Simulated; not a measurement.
# HfNi2Sn, a composed functional: a self-consistent calculation at fixed positions

Program: an electronic-structure code (development build), plane waves with its own PAW datasets. The cell matches entry 1523151 of the Crystallography Open Database, at 1.002 times its volume per atom.

## Input

Lengths are in Å, energies in eV and positions fractional. Keys for the starting density, mixing and convergence are left out.

```yaml
crystal:
  lattice:
    - [0.0, 3.122433, 3.122433]
    - [3.122433, 0.0, 3.122433]
    - [3.122433, 3.122433, 0.0]
  atoms:
    - { symbol: Hf, position: [0.5, 0.5, 0.5] }
    - { symbol: Ni, position: [0.25, 0.25, 0.25] }
    - { symbol: Ni, position: [0.75, 0.75, 0.75] }
    - { symbol: Sn, position: [0.0, 0.0, 0.0] }
kpoints:
  mp_grid: { grid: [5, 5, 5], shift: [0.0, 0.0, 0.0] }
magnetization:
  spin_polarized: false
scf:
  occupations: { method: fermi_dirac }
  lower_state_search: "off"
hamiltonian:
  pseudopotentials: { kind: paw }
  xc: { exchange: r2scan, correlation: pbesol }
basis:
  ecutwfc: 500
```

## Result

- Free energy: -33494.0600 eV per cell, -8373.5150 eV per atom (its zero depends on the PAW datasets)
- Energy extrapolated to zero smearing: -33494.0400 eV per cell
- Valence electrons: 76
- k-points at the start of the run: 10
- Spin: not polarised

Electrons near each atom are the smooth valence density's integral over a sphere (radii in Å: Hf 1.40, Ni 1.38, Sn 1.40). The spheres may overlap, only waves up to 11 Å⁻¹ are summed, and the values aren't ionic charges.

| Atom | Electrons |
|---|---|
| Hf 1 | 23.98 |
| Ni 2 | 17.88 |
| Ni 3 | 17.88 |
| Sn 4 | 12.40 |

Long-wave Fourier components of the smooth valence density, as its integral over the cell times exp(-iG·r), in electrons:

| h k l | d, Å | Re | Im |
|---|---|---|---|
| 0 1 0 | 3.606 | -9.94 | 0.00 |
| 1 0 0 | 3.606 | -9.94 | 0.00 |
| 0 0 1 | 3.606 | -9.94 | 0.00 |
| 1 1 1 | 3.606 | -9.94 | 0.00 |
| 0 1 1 | 3.122 | -1.64 | 0.00 |
| 1 0 1 | 3.122 | -1.64 | 0.00 |
| 1 1 0 | 3.122 | -1.64 | 0.00 |
| 1 -1 0 | 2.208 | 42.1 | 0.00 |
| 0 1 -1 | 2.208 | 42.1 | 0.00 |
| 1 0 -1 | 2.208 | 42.1 | 0.00 |
| 1 2 1 | 2.208 | 42.1 | 0.00 |
| 2 1 1 | 2.208 | 42.1 | 0.00 |
| 1 1 2 | 2.208 | 42.1 | 0.00 |
| 0 2 1 | 1.883 | -6.46 | 0.00 |

This state isn't known to be the ground state.
